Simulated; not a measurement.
# Se2Ho2, PBE: a self-consistent calculation at fixed positions

Program: an electronic-structure code (development build), plane waves with its own PAW datasets. The cell is strained, with displaced atoms. It was generated, and needn't be a real material.

## Input

Lengths are in Å, energies in eV and positions fractional. Keys for the starting density, mixing and convergence are left out.

```yaml
crystal:
  lattice:
    - [-2.90925, 0.003371, 2.857428]
    - [2.991937, -0.005973, 2.940114]
    - [-0.009344, 5.831117, -0.002602]
  atoms:
    - { symbol: Se, position: [0.005067, 0.0001, 0.505893] }
    - { symbol: Se, position: [0.504115, 0.487901, 0.003916] }
    - { symbol: Ho, position: [0.985894, 0.019639, 0.018478] }
    - { symbol: Ho, position: [0.497385, 0.497176, 0.492976] }
kpoints:
  mp_grid: { grid: [5, 4, 3], shift: [0.0, 0.0, 0.0] }
magnetization:
  spin_polarized: false
scf:
  occupations: { method: gaussian, width: 0.0842 }
  lower_state_search: "off"
hamiltonian:
  pseudopotentials: { kind: paw }
  xc: pbe
basis:
  ecutwfc: 420
```

## Result

- Free energy: -33579.3486 eV per cell, -8394.8371 eV per atom (its zero depends on the PAW datasets)
- Energy extrapolated to zero smearing: -33579.1930 eV per cell
- Valence electrons: 74
- k-points at the start of the run: 31
- Spin: not polarised

Electrons near each atom are the smooth valence density's integral over a sphere (radii in Å: Se 1.40, Ho 1.40). The spheres may overlap, only waves up to 11 Å⁻¹ are summed, and the values aren't ionic charges.

| Atom | Electrons |
|---|---|
| Se 1 | 15.19 |
| Se 2 | 15.19 |
| Ho 3 | 18.98 |
| Ho 4 | 18.98 |

Long-wave Fourier components of the smooth valence density, as its integral over the cell times exp(-iG·r), in electrons:

| h k l | d, Å | Re | Im |
|---|---|---|---|
| 0 0 1 | 5.831 | -0.10 | -2.76 |
| 0 1 0 | 4.194 | -0.08 | -3.32 |
| 1 0 0 | 4.077 | -0.06 | 1.09 |
| 0 1 -1 | 3.409 | 5.90 | -2.13 |
| 0 1 1 | 3.400 | 5.40 | -2.76 |
| 1 0 1 | 3.344 | 5.79 | 1.89 |
| 1 0 -1 | 3.339 | 5.47 | 2.52 |
| 1 -1 0 | 2.950 | 48.2 | 1.37 |
| 0 0 2 | 2.916 | 47.7 | -3.22 |
| 1 1 0 | 2.898 | 47.9 | 0.18 |
| 1 -1 1 | 2.635 | -0.11 | 0.05 |
| 1 -1 -1 | 2.629 | -0.68 | 3.74 |
| 1 1 -1 | 2.596 | -0.06 | 1.83 |
| 1 1 1 | 2.594 | -0.08 | -1.88 |

This state isn't known to be the ground state.
